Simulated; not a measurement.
# Pd3Lu, PBE with spin-orbit coupling: a self-consistent calculation at fixed positions

Program: an electronic-structure code (development build), plane waves with its own PAW datasets. The cell is a known structure type with other elements put in, at an estimated volume. It was generated, and needn't be a real material.

## Input

Lengths are in Å, energies in eV and positions fractional. Keys for the starting density, mixing and convergence are left out.

```yaml
crystal:
  lattice:
    - [3.992504, 0.0, 0.0]
    - [0.0, 3.992504, 0.0]
    - [0.0, 0.0, 3.992504]
  atoms:
    - { symbol: Pd, position: [0.0, 0.5, 0.5] }
    - { symbol: Pd, position: [0.5, 0.0, 0.5] }
    - { symbol: Pd, position: [0.5, 0.5, 0.0] }
    - { symbol: Lu, position: [0.0, 0.0, 0.0] }
kpoints:
  mp_grid: { grid: [5, 5, 5], shift: [0.0, 0.0, 0.0] }
magnetization:
  noncollinear: true
  spin_orbit: true
scf:
  occupations: { method: fermi_dirac }
hamiltonian:
  pseudopotentials: { kind: paw_fr }
  xc: pbe
basis:
  ecutwfc: 420
```

## Result

- Free energy: -35677.7423 eV per cell, -8919.4356 eV per atom (its zero depends on the PAW datasets)
- Energy extrapolated to zero smearing: -35677.6999 eV per cell
- Valence electrons: 79
- k-points at the start of the run: 10
- Spin: spinor wavefunctions, with every site's spin moment under 0.01 μB

Electrons near each atom are the smooth valence density's integral over a sphere (radii in Å: Pd 1.40, Lu 1.40). The spheres may overlap, only waves up to 11 Å⁻¹ are summed, and the values aren't ionic charges.

| Atom | Electrons |
|---|---|
| Pd 1 | 17.46 |
| Pd 2 | 17.46 |
| Pd 3 | 17.46 |
| Lu 4 | 23.14 |

Long-wave Fourier components of the smooth valence density, as its integral over the cell times exp(-iG·r), in electrons:

| h k l | d, Å | Re | Im |
|---|---|---|---|
| 0 0 1 | 3.993 | 5.81 | 0.00 |
| 0 1 0 | 3.993 | 5.81 | 0.00 |
| 1 0 0 | 3.993 | 5.81 | 0.00 |
| 0 1 1 | 2.823 | 5.50 | 0.00 |
| 0 1 -1 | 2.823 | 5.50 | 0.00 |
| 1 0 1 | 2.823 | 5.50 | 0.00 |
| 1 0 -1 | 2.823 | 5.50 | 0.00 |
| 1 1 0 | 2.823 | 5.50 | 0.00 |
| 1 -1 0 | 2.823 | 5.50 | 0.00 |
| 1 1 1 | 2.305 | 41.1 | 0.00 |
| 1 1 -1 | 2.305 | 41.1 | 0.00 |
| 1 -1 1 | 2.305 | 41.1 | 0.00 |
| 1 -1 -1 | 2.305 | 41.1 | 0.00 |
| 0 0 2 | 1.996 | 34.6 | 0.00 |

This state isn't known to be the ground state.
